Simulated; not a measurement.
# Sc2Si2Au2, a composed functional: a self-consistent calculation at fixed positions

Program: an electronic-structure code (development build), plane waves with its own PAW datasets. The cell is a known structure type with other elements put in, at an estimated volume. It was generated, and needn't be a real material.

## Input

Lengths are in Å, energies in eV and positions fractional. Keys for the starting density, mixing and convergence are left out.

```yaml
crystal:
  lattice:
    - [2.136796, 3.701039, 0.0]
    - [-2.136796, 3.701039, 0.0]
    - [0.0, 0.0, 6.790808]
  atoms:
    - { symbol: Sc, position: [0.0, 0.0, 0.0012] }
    - { symbol: Sc, position: [0.0, 0.0, 0.5012] }
    - { symbol: Si, position: [0.3333, 0.3334, 0.298] }
    - { symbol: Si, position: [0.6666, 0.6667, 0.798] }
    - { symbol: Au, position: [0.3333, 0.3334, 0.7] }
    - { symbol: Au, position: [0.6666, 0.6667, 0.2] }
kpoints:
  mp_grid: { grid: [3, 3, 2], shift: [0, 0, 0] }
magnetization:
  spin_polarized: false
scf:
  occupations: { method: fermi_dirac, width: 0.0821 }
hamiltonian:
  pseudopotentials: { kind: paw }
  xc: { preset: r2scan0, exx: 0.09 }
basis:
  ecutwfc: 500
```

## Result

The hybrid ran on the mesh above. Its free energy and density were then corrected to a 5×5×3 mesh, by adding the change that an r2SCAN run showed between the two meshes.

- Free energy: -31888.3678 eV per cell, -5314.7280 eV per atom (its zero depends on the PAW datasets)
- Valence electrons: 68
- k-points at the start of the run: 8
- Spin: not polarised

Electrons near each atom are the smooth valence density's integral over a sphere (radii in Å: Sc 1.40, Si 1.40, Au 1.40). The spheres may overlap, only waves up to 11 Å⁻¹ are summed, and the values aren't ionic charges.

| Atom | Electrons |
|---|---|
| Sc 1 | 9.50 |
| Sc 2 | 9.50 |
| Si 3 | 3.48 |
| Si 4 | 3.48 |
| Au 5 | 18.15 |
| Au 6 | 18.15 |

Long-wave Fourier components of the smooth valence density, as the integral over the cell of the density times exp(-iG·r), in electrons:

| h k l | d, Å | Re | Im |
|---|---|---|---|
| 0 1 0 | 3.701 | -0.77 | 0.00 |
| 1 0 0 | 3.701 | -0.77 | 0.00 |
| 1 1 0 | 3.701 | -0.76 | 0.00 |
| 0 0 2 | 3.395 | -9.48 | -13.7 |
| 0 1 1 | 3.250 | 18.5 | 7.42 |
| 0 1 -1 | 3.250 | -18.5 | 7.44 |
| 1 0 1 | 3.250 | 18.5 | 7.44 |
| 1 0 -1 | 3.250 | -18.5 | 7.42 |
| 1 1 1 | 3.250 | -18.5 | -7.43 |
| 1 1 -1 | 3.250 | 18.5 | -7.43 |
| 0 1 2 | 2.502 | 18.8 | 5.19 |
| 0 1 -2 | 2.502 | 18.7 | -5.19 |
| 1 0 2 | 2.502 | 18.7 | 5.19 |
| 1 0 -2 | 2.502 | 18.8 | -5.19 |

This state isn't known to be the ground state.
